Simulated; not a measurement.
# Ca15S16, r2SCAN: a self-consistent calculation at fixed positions

Program: an electronic-structure code (development build), plane waves with its own PAW datasets. The cell is a crystal's, with a point defect. It was generated, and needn't be a real material.

## Input

Lengths are in Å, energies in eV and positions fractional. Keys for the starting density, mixing and convergence are left out.

```yaml
crystal:
  lattice:
    - [-5.63474331, 5.63474331, 5.63474331]
    - [5.63474331, -5.63474331, 5.63474331]
    - [5.63474331, 5.63474331, -5.63474331]
  atoms:
    - { symbol: Ca, position: [0.0, 0.25, 0.75] }
    - { symbol: Ca, position: [0.0, 0.5, 0.5] }
    - { symbol: Ca, position: [0.0, 0.75, 0.25] }
    - { symbol: Ca, position: [0.25, 0.0, 0.75] }
    - { symbol: Ca, position: [0.25, 0.25, 0.5] }
    - { symbol: Ca, position: [0.25, 0.5, 0.25] }
    - { symbol: Ca, position: [0.25, 0.75, 0.0] }
    - { symbol: Ca, position: [0.5, 0.0, 0.5] }
    - { symbol: Ca, position: [0.5, 0.25, 0.25] }
    - { symbol: Ca, position: [0.5, 0.5, 0.0] }
    - { symbol: Ca, position: [0.5, 0.75, 0.75] }
    - { symbol: Ca, position: [0.75, 0.0, 0.25] }
    - { symbol: Ca, position: [0.75, 0.25, 0.0] }
    - { symbol: Ca, position: [0.75, 0.5, 0.75] }
    - { symbol: Ca, position: [0.75, 0.75, 0.5] }
    - { symbol: S, position: [0.5, 0.5, 0.5] }
    - { symbol: S, position: [0.5, 0.75, 0.25] }
    - { symbol: S, position: [0.5, 0.0, 0.0] }
    - { symbol: S, position: [0.5, 0.25, 0.75] }
    - { symbol: S, position: [0.75, 0.5, 0.25] }
    - { symbol: S, position: [0.753434002, 0.753434002, 0.0], spin: 0.06 }
    - { symbol: S, position: [0.753434002, 0.0, 0.753434002], spin: 0.06 }
    - { symbol: S, position: [0.75, 0.25, 0.5] }
    - { symbol: S, position: [0.0, 0.5, 0.0] }
    - { symbol: S, position: [0.0, 0.753434002, 0.753434002], spin: 0.06 }
    - { symbol: S, position: [0.0, 0.0, 0.5] }
    - { symbol: S, position: [0.0, 0.246565998, 0.246565998], spin: 0.06 }
    - { symbol: S, position: [0.25, 0.5, 0.75] }
    - { symbol: S, position: [0.25, 0.75, 0.5] }
    - { symbol: S, position: [0.246565998, 0.0, 0.246565998], spin: 0.06 }
    - { symbol: S, position: [0.246565998, 0.246565998, 0.0], spin: 0.06 }
kpoints:
  mp_grid: { grid: [3, 3, 3], shift: [0.5, 0.5, 0.5] }
magnetization:
  spin_polarized: true
scf:
  occupations: { method: fermi_dirac }
  lower_state_search: "off"
hamiltonian:
  pseudopotentials: { kind: paw }
  xc: r2scan
basis:
  ecutwfc: 500
```

## Result

- Free energy: -41888.5563 eV per cell, -1351.2438 eV per atom (its zero depends on the PAW datasets)
- Valence electrons: 246
- Spin: collinear

Electrons near each atom are the smooth valence density's integral over a sphere (radii in Å: Ca 1.40, S 1.32). The spheres may overlap, only waves up to 11 Å⁻¹ are summed, and the values aren't ionic charges. The spin moments are the program's own, from other spheres that don't overlap.

| Atom | Electrons | Spin moment, μB |
|---|---|---|
| Ca 1 | 8.46 | 0.00 |
| Ca 2 | 8.47 | 0.00 |
| Ca 3 | 8.46 | 0.00 |
| Ca 4 | 8.46 | 0.00 |
| Ca 5 | 8.46 | 0.00 |
| Ca 6 | 8.46 | 0.00 |
| Ca 7 | 8.46 | 0.00 |
| Ca 8 | 8.47 | 0.00 |
| Ca 9 | 8.46 | 0.00 |
| Ca 10 | 8.47 | 0.00 |
| Ca 11 | 8.46 | 0.00 |
| Ca 12 | 8.46 | 0.00 |
| Ca 13 | 8.46 | 0.00 |
| Ca 14 | 8.46 | 0.00 |
| Ca 15 | 8.46 | 0.00 |
| S 16 | 5.44 | 0.00 |
| S 17 | 5.44 | 0.02 |
| S 18 | 5.44 | 0.00 |
| S 19 | 5.44 | 0.02 |
| S 20 | 5.44 | 0.02 |
| S 21 | 5.33 | 0.12 |
| S 22 | 5.33 | 0.12 |
| S 23 | 5.44 | 0.02 |
| S 24 | 5.44 | 0.00 |
| S 25 | 5.33 | 0.12 |
| S 26 | 5.44 | 0.00 |
| S 27 | 5.33 | 0.12 |
| S 28 | 5.44 | 0.02 |
| S 29 | 5.44 | 0.02 |
| S 30 | 5.33 | 0.12 |
| S 31 | 5.33 | 0.12 |

Long-wave Fourier components of the smooth valence density, as its integral over the cell times exp(-iG·r), in electrons:

| h k l | d, Å | Re | Im |
|---|---|---|---|
| 0 0 1 | 7.969 | -8.33 | 0.00 |
| 0 1 0 | 7.969 | -8.33 | 0.00 |
| 0 1 -1 | 7.969 | -8.33 | 0.00 |
| 1 0 0 | 7.969 | -8.33 | 0.00 |
| 1 0 -1 | 7.969 | -8.33 | 0.00 |
| 1 -1 0 | 7.969 | -8.33 | 0.00 |
| 1 1 -1 | 5.635 | -7.98 | 0.00 |
| 1 -1 1 | 5.635 | -7.98 | 0.00 |
| 1 -1 -1 | 5.635 | -7.98 | 0.00 |
| 0 1 1 | 4.601 | -6.96 | 0.00 |
| 0 1 -2 | 4.601 | -6.96 | 0.00 |
| 1 0 1 | 4.601 | -6.96 | 0.00 |
| 1 0 -2 | 4.601 | -6.96 | 0.00 |
| 1 -2 0 | 4.601 | -6.96 | 0.00 |

This state isn't known to be the ground state.
